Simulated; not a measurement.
# CrF6MgPr3InO, PBE: a self-consistent calculation at fixed positions

Program: an electronic-structure code (development build), plane waves with its own PAW datasets. The cell is a stack of two films. It was generated, and needn't be a real material.

## Input

Lengths are in Å, energies in eV and positions fractional. Keys for the starting density, mixing and convergence are left out.

```yaml
crystal:
  lattice:
    - [5.071199, 0.01995, 0.003535]
    - [-0.020316, -5.146914, 0.00993]
    - [0.006566, -0.01811, 9.391222]
  atoms:
    - { symbol: Cr, position: [0.009047, 0.930752, 0.275187] }
    - { symbol: F, position: [0.315057, 0.735381, 0.244344] }
    - { symbol: F, position: [0.840292, 0.63215, 0.318224] }
    - { symbol: F, position: [0.904688, 0.913123, 0.085077] }
    - { symbol: F, position: [0.757355, 0.117261, 0.338682] }
    - { symbol: F, position: [0.2361, 0.195835, 0.252837] }
    - { symbol: F, position: [0.619764, 0.392635, 0.07368] }
    - { symbol: Mg, position: [0.503924, 0.418843, 0.273301] }
    - { symbol: Pr, position: [0.176251, 0.217658, 0.830353] }
    - { symbol: Pr, position: [0.153115, 0.718848, 0.584695] }
    - { symbol: Pr, position: [0.679836, 0.222717, 0.57218] }
    - { symbol: In, position: [0.67415, 0.722629, 0.828031] }
    - { symbol: O, position: [0.152917, 0.255591, 0.58289] }
kpoints:
  mp_grid: { grid: [4, 4, 2], shift: [0.0, 0.0, 0.0] }
magnetization:
  spin_polarized: false
scf:
  occupations: { method: cold, width: 0.0461 }
  lower_state_search: "off"
hamiltonian:
  pseudopotentials: { kind: paw }
  xc: pbe
basis:
  ecutwfc: 420
```

## Result

- Free energy: -37124.5113 eV per cell, -2855.7316 eV per atom (its zero depends on the PAW datasets)
- Energy extrapolated to zero smearing: -37124.5076 eV per cell
- Valence electrons: 124
- k-points at the start of the run: 20
- Spin: not polarised

Electrons near each atom are the smooth valence density's integral over a sphere (radii in Å: Cr 1.40, F 0.96, Mg 1.40, Pr 1.40, In 1.40, O 0.95). The spheres may overlap, only waves up to 11 Å⁻¹ are summed, and the values aren't ionic charges.

| Atom | Electrons |
|---|---|
| Cr 1 | 15.31 |
| F 2 | 6.76 |
| F 3 | 6.76 |
| F 4 | 6.67 |
| F 5 | 6.84 |
| F 6 | 6.82 |
| F 7 | 6.67 |
| Mg 8 | 10.04 |
| Pr 9 | 10.39 |
| Pr 10 | 10.49 |
| Pr 11 | 10.52 |
| In 12 | 11.35 |
| O 13 | 5.62 |

Long-wave Fourier components of the smooth valence density, as its integral over the cell times exp(-iG·r), in electrons:

| h k l | d, Å | Re | Im |
|---|---|---|---|
| 0 0 1 | 9.391 | -12.0 | -19.7 |
| 0 1 0 | 5.147 | 5.30 | -3.18 |
| 1 0 0 | 5.071 | 9.38 | 4.61 |
| 0 0 2 | 4.696 | -29.8 | 1.58 |
| 0 1 1 | 4.521 | 1.54 | -0.20 |
| 0 1 -1 | 4.506 | -3.24 | 10.7 |
| 1 0 1 | 4.465 | -3.31 | 1.63 |
| 1 0 -1 | 4.460 | -8.45 | 8.12 |
| 1 -1 0 | 3.627 | 26.5 | -11.5 |
| 1 1 0 | 3.598 | 17.4 | 8.00 |
| 0 1 2 | 3.475 | -8.21 | -5.53 |
| 0 1 -2 | 3.462 | 1.37 | -8.80 |
| 1 0 2 | 3.448 | -8.31 | 6.82 |
| 1 0 -2 | 3.443 | 6.42 | 9.07 |

This state isn't known to be the ground state.
